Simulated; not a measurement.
# NaRhRb2F6, PBE: a self-consistent calculation at fixed positions

Program: an electronic-structure code (development build), plane waves with its own PAW datasets. The cell is strained, with displaced atoms. It was generated, and needn't be a real material.

## Input

Lengths are in Å, energies in eV and positions fractional. Keys for the starting density, mixing and convergence are left out.

```yaml
crystal:
  lattice:
    - [-0.047001, 4.364684, 4.414892]
    - [4.360649, -0.0925, 4.460391]
    - [4.22176, 4.271295, 0.046389]
  atoms:
    - { symbol: Na, position: [0.503934, 0.50412, 0.488222] }
    - { symbol: Rh, position: [0.027856, 0.981462, 0.000948] }
    - { symbol: Rb, position: [0.25469, 0.244908, 0.262577] }
    - { symbol: Rb, position: [0.74423, 0.763079, 0.740041] }
    - { symbol: F, position: [0.778138, 0.239548, 0.217968] }
    - { symbol: F, position: [0.237147, 0.778552, 0.225734] }
    - { symbol: F, position: [0.240002, 0.769455, 0.750312] }
    - { symbol: F, position: [0.7658, 0.236289, 0.767585] }
    - { symbol: F, position: [0.232063, 0.247985, 0.766075] }
    - { symbol: F, position: [0.772503, 0.768628, 0.241555] }
kpoints:
  mp_grid: { grid: [4, 4, 4], shift: [0.0, 0.5, 0.0] }
magnetization:
  spin_polarized: false
scf:
  occupations: { method: fermi_dirac }
  lower_state_search: "off"
hamiltonian:
  pseudopotentials: { kind: paw }
  xc: pbe
basis:
  ecutwfc: 420
```

## Result

- Free energy: -19280.9050 eV per cell, -1928.0905 eV per atom (its zero depends on the PAW datasets)
- Energy extrapolated to zero smearing: -19280.9045 eV per cell
- Valence electrons: 86
- k-points at the start of the run: 32
- Spin: not polarised

Electrons near each atom are the smooth valence density's integral over a sphere (radii in Å: Na 1.40, Rh 1.40, Rb 1.40, F 0.96). The spheres may overlap, only waves up to 11 Å⁻¹ are summed, and the values aren't ionic charges.

| Atom | Electrons |
|---|---|
| Na 1 | 8.34 |
| Rh 2 | 16.36 |
| Rb 3 | 7.45 |
| Rb 4 | 7.45 |
| F 5 | 6.67 |
| F 6 | 6.74 |
| F 7 | 6.69 |
| F 8 | 6.66 |
| F 9 | 6.67 |
| F 10 | 6.67 |

Long-wave Fourier components of the smooth valence density, as its integral over the cell times exp(-iG·r), in electrons:

| h k l | d, Å | Re | Im |
|---|---|---|---|
| 0 1 0 | 5.146 | 10.7 | 1.56 |
| 1 0 0 | 5.075 | 9.94 | -2.29 |
| 1 1 1 | 5.001 | 10.3 | -1.21 |
| 0 0 1 | 4.930 | 9.22 | -0.44 |
| 1 1 0 | 4.414 | 21.6 | -1.85 |
| 1 0 1 | 4.361 | 21.5 | -2.04 |
| 0 1 1 | 4.311 | 21.5 | 0.03 |
| 1 -1 0 | 3.134 | 15.2 | -2.55 |
| 1 2 1 | 3.117 | 15.5 | 0.89 |
| 2 1 1 | 3.104 | 15.2 | -1.66 |
| 0 1 -1 | 3.101 | 15.3 | 0.13 |
| 1 0 -1 | 3.052 | 15.2 | -1.11 |
| 1 1 2 | 3.002 | 14.8 | -2.76 |
| 1 2 0 | 2.679 | 2.52 | 1.12 |

This state isn't known to be the ground state.
